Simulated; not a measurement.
# Ga4Ba, PBE: a self-consistent calculation at fixed positions

Program: an electronic-structure code (development build), plane waves with its own PAW datasets. The cell is strained, with displaced atoms. It was generated, and needn't be a real material.

## Input

Lengths are in Å, energies in eV and positions fractional. Keys for the starting density, mixing and convergence are left out.

```yaml
crystal:
  lattice:
    - [0.000413, 4.546116, -0.000311]
    - [4.548297, 0.000413, 0.002431]
    - [2.271474, 2.273633, -5.38619]
  atoms:
    - { symbol: Ga, position: [0.724631, 0.243826, 0.48083] }
    - { symbol: Ga, position: [0.264616, 0.775427, 0.478731] }
    - { symbol: Ga, position: [0.324068, 0.369373, 0.228715] }
    - { symbol: Ga, position: [0.593472, 0.610525, 0.750606] }
    - { symbol: Ba, position: [0.007468, 0.026085, 0.966667] }
kpoints:
  mp_grid: { grid: [4, 4, 4], shift: [0.0, 0.0, 0.0] }
magnetization:
  spin_polarized: false
scf:
  occupations: { method: fermi_dirac }
  lower_state_search: "off"
hamiltonian:
  pseudopotentials: { kind: paw }
  xc: pbe
basis:
  ecutwfc: 420
```

## Result

- Free energy: -21083.7454 eV per cell, -4216.7491 eV per atom (its zero depends on the PAW datasets)
- Energy extrapolated to zero smearing: -21083.7194 eV per cell
- Valence electrons: 62
- k-points at the start of the run: 36
- Spin: not polarised

Electrons near each atom are the smooth valence density's integral over a sphere (radii in Å: Ga 1.40, Ba 1.40). The spheres may overlap, only waves up to 11 Å⁻¹ are summed, and the values aren't ionic charges.

| Atom | Electrons |
|---|---|
| Ga 1 | 11.99 |
| Ga 2 | 11.99 |
| Ga 3 | 12.11 |
| Ga 4 | 12.06 |
| Ba 5 | 7.38 |

Long-wave Fourier components of the smooth valence density, as the integral over the cell of the density times exp(-iG·r), in electrons:

| h k l | d, Å | Re | Im |
|---|---|---|---|
| 0 0 1 | 5.387 | -14.3 | -1.35 |
| 0 1 0 | 4.192 | -7.87 | -2.01 |
| 1 0 1 | 4.189 | -8.04 | -4.06 |
| 0 1 1 | 4.189 | -11.9 | -1.88 |
| 1 0 0 | 4.188 | -10.7 | -3.96 |
| 1 1 1 | 3.216 | 2.82 | 5.23 |
| 1 -1 0 | 3.215 | 3.40 | 2.32 |
| 0 1 -1 | 2.820 | 12.2 | -0.77 |
| 1 0 2 | 2.818 | 9.91 | 4.24 |
| 1 0 -1 | 2.818 | 17.3 | 1.41 |
| 0 1 2 | 2.817 | 15.2 | 3.16 |
| 1 1 0 | 2.762 | 19.1 | -1.22 |
| 1 -1 1 | 2.762 | 22.2 | 5.42 |
| 1 1 2 | 2.760 | 21.9 | 5.70 |

This state isn't known to be the ground state.
